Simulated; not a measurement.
# NpO2, r2SCAN +U: a self-consistent calculation at fixed positions

Program: an electronic-structure code (development build), plane waves with its own PAW datasets. The cell matches entry 9009025 of the Crystallography Open Database, at 1.030 times its volume per atom.

## Input

Lengths are in Å, energies in eV and positions fractional. Keys for the starting density, mixing and convergence are left out.

```yaml
crystal:
  lattice:
    - [0.0, 2.744392, 2.744392]
    - [2.744392, 0.0, 2.744392]
    - [2.744392, 2.744392, 0.0]
  atoms:
    - { symbol: Np, position: [0.0, 0.0, 0.0] }
    - { symbol: O, position: [0.25, 0.25, 0.25] }
    - { symbol: O, position: [0.75, 0.75, 0.75] }
kpoints:
  mp_grid: { grid: [6, 6, 6], shift: [0.0, 0.0, 0.0] }
magnetization:
  spin_polarized: false
scf:
  occupations: { method: methfessel_paxton, width: 0.0206 }
hamiltonian:
  pseudopotentials: { kind: paw }
  xc: r2scan
  hubbard:
    projectors: all-electron-ortho-atomic
    sites:
      - { species: Np, l: f, u_eff: 6.1 }
      - { species: O, l: p, u_eff: 6.43 }
basis:
  ecutwfc: 500
```

## Result

- Free energy: -15703.9898 eV per cell, -5234.6633 eV per atom (its zero depends on the PAW datasets)
- Energy extrapolated to zero smearing: -15703.9898 eV per cell
- Valence electrons: 27
- k-points at the start of the run: 112 (the crystal's symmetry wasn't imposed)
- Spin: not polarised

Electrons near each atom are the smooth valence density's integral over a sphere (radii in Å: Np 1.40, O 0.95). The spheres may overlap, only waves up to 11 Å⁻¹ are summed, and the values aren't ionic charges.

| Atom | Electrons |
|---|---|
| Np 1 | 11.77 |
| O 2 | 5.86 |
| O 3 | 5.86 |

Eigenvalues of the Hubbard occupation matrices (for one spin):

- Np 1 5f: 0.02 0.02 0.02 0.02 0.09 0.58 1.00
- O 2 2p: 0.82 0.85 0.85
- O 3 2p: 0.82 0.85 0.85

Long-wave Fourier components of the smooth valence density, as the integral over the cell of the density times exp(-iG·r), in electrons:

| h k l | d, Å | Re | Im |
|---|---|---|---|
| 0 0 1 | 3.169 | 6.91 | 0.00 |
| 0 1 0 | 3.169 | 6.91 | 0.00 |
| 1 0 0 | 3.169 | 6.89 | 0.00 |
| 1 1 1 | 3.169 | 6.89 | 0.00 |
| 0 1 1 | 2.744 | -3.16 | 0.00 |
| 1 0 1 | 2.744 | -3.18 | 0.00 |
| 1 1 0 | 2.744 | -3.14 | 0.00 |
| 0 1 -1 | 1.941 | 8.54 | 0.00 |
| 1 0 -1 | 1.941 | 8.50 | 0.00 |
| 1 1 2 | 1.941 | 8.58 | 0.00 |
| 1 2 1 | 1.941 | 8.50 | 0.00 |
| 1 -1 0 | 1.941 | 8.58 | 0.00 |
| 2 1 1 | 1.941 | 8.55 | 0.00 |
| 0 1 2 | 1.655 | 1.43 | 0.00 |

This state isn't known to be the ground state.
